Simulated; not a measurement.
# KSc2Se6, a composed functional: a self-consistent calculation at fixed positions

Program: an electronic-structure code (development build), plane waves with its own PAW datasets. The cell is a known structure type with other elements put in, at an estimated volume. It was generated, and needn't be a real material.

## Input

Lengths are in Å, energies in eV and positions fractional. Keys for the starting density, mixing and convergence are left out.

```yaml
crystal:
  lattice:
    - [0.0, 5.509252, 0.0]
    - [4.026191, 0.0, 0.0]
    - [2.013096, 2.754626, -10.748276]
  atoms:
    - { symbol: K, position: [0.0, 0.0, 0.0] }
    - { symbol: Sc, position: [0.32085, 0.82085, 0.3583] }
    - { symbol: Sc, position: [0.67915, 0.17915, 0.6417] }
    - { symbol: Se, position: [0.2264, 0.2264, 0.5472] }
    - { symbol: Se, position: [0.7736, 0.7736, 0.4528] }
    - { symbol: Se, position: [0.6378, 0.39514, 0.20972] }
    - { symbol: Se, position: [0.15248, 0.39514, 0.20972] }
    - { symbol: Se, position: [0.3622, 0.60486, 0.79028] }
    - { symbol: Se, position: [0.84752, 0.60486, 0.79028] }
kpoints:
  mp_grid: { grid: [2, 3, 1], shift: [0, 0, 0] }
magnetization:
  spin_polarized: false
scf:
  occupations: { method: fermi_dirac, width: 0.0204 }
hamiltonian:
  pseudopotentials: { kind: paw }
  xc: { exchange: pbe, correlation: pbe, exx: { coeff: 0.326 } }
basis:
  ecutwfc: 420
```

## Result

The hybrid ran on the mesh above. Its free energy and density were then corrected to a 4×5×2 mesh, by adding the change that a PBE run showed between the two meshes.

- Free energy: -38646.7709 eV per cell, -4294.0857 eV per atom (its zero depends on the PAW datasets)
- Valence electrons: 127
- k-points at the start of the run: 4
- Spin: not polarised

Electrons near each atom are the smooth valence density's integral over a sphere (radii in Å: K 1.40, Sc 1.40, Se 1.40). The spheres may overlap, only waves up to 11 Å⁻¹ are summed, and the values aren't ionic charges.

| Atom | Electrons |
|---|---|
| K 1 | 7.82 |
| Sc 2 | 9.19 |
| Sc 3 | 9.19 |
| Se 4 | 14.95 |
| Se 5 | 14.95 |
| Se 6 | 14.90 |
| Se 7 | 14.91 |
| Se 8 | 14.90 |
| Se 9 | 14.91 |

Long-wave Fourier components of the smooth valence density, as its integral over the cell times exp(-iG·r), in electrons:

| h k l | d, Å | Re | Im |
|---|---|---|---|
| 0 0 1 | 10.748 | -18.7 | 0.00 |
| 0 0 2 | 5.374 | -22.1 | 0.00 |
| 1 0 0 | 5.337 | 1.69 | 0.00 |
| 1 0 1 | 5.337 | 1.69 | 0.00 |
| 1 0 2 | 4.368 | 11.7 | 0.00 |
| 1 0 -1 | 4.368 | 11.7 | 0.00 |
| 0 1 0 | 3.957 | -23.4 | 0.00 |
| 0 1 1 | 3.957 | -23.4 | 0.00 |
| 0 0 3 | 3.583 | -29.8 | 0.00 |
| 0 1 -1 | 3.510 | 0.61 | 0.00 |
| 0 1 2 | 3.510 | 0.60 | 0.00 |
| 1 0 3 | 3.389 | 12.8 | 0.00 |
| 1 0 -2 | 3.389 | 12.8 | 0.00 |
| 1 1 1 | 3.251 | 17.5 | 0.00 |

This state isn't known to be the ground state.
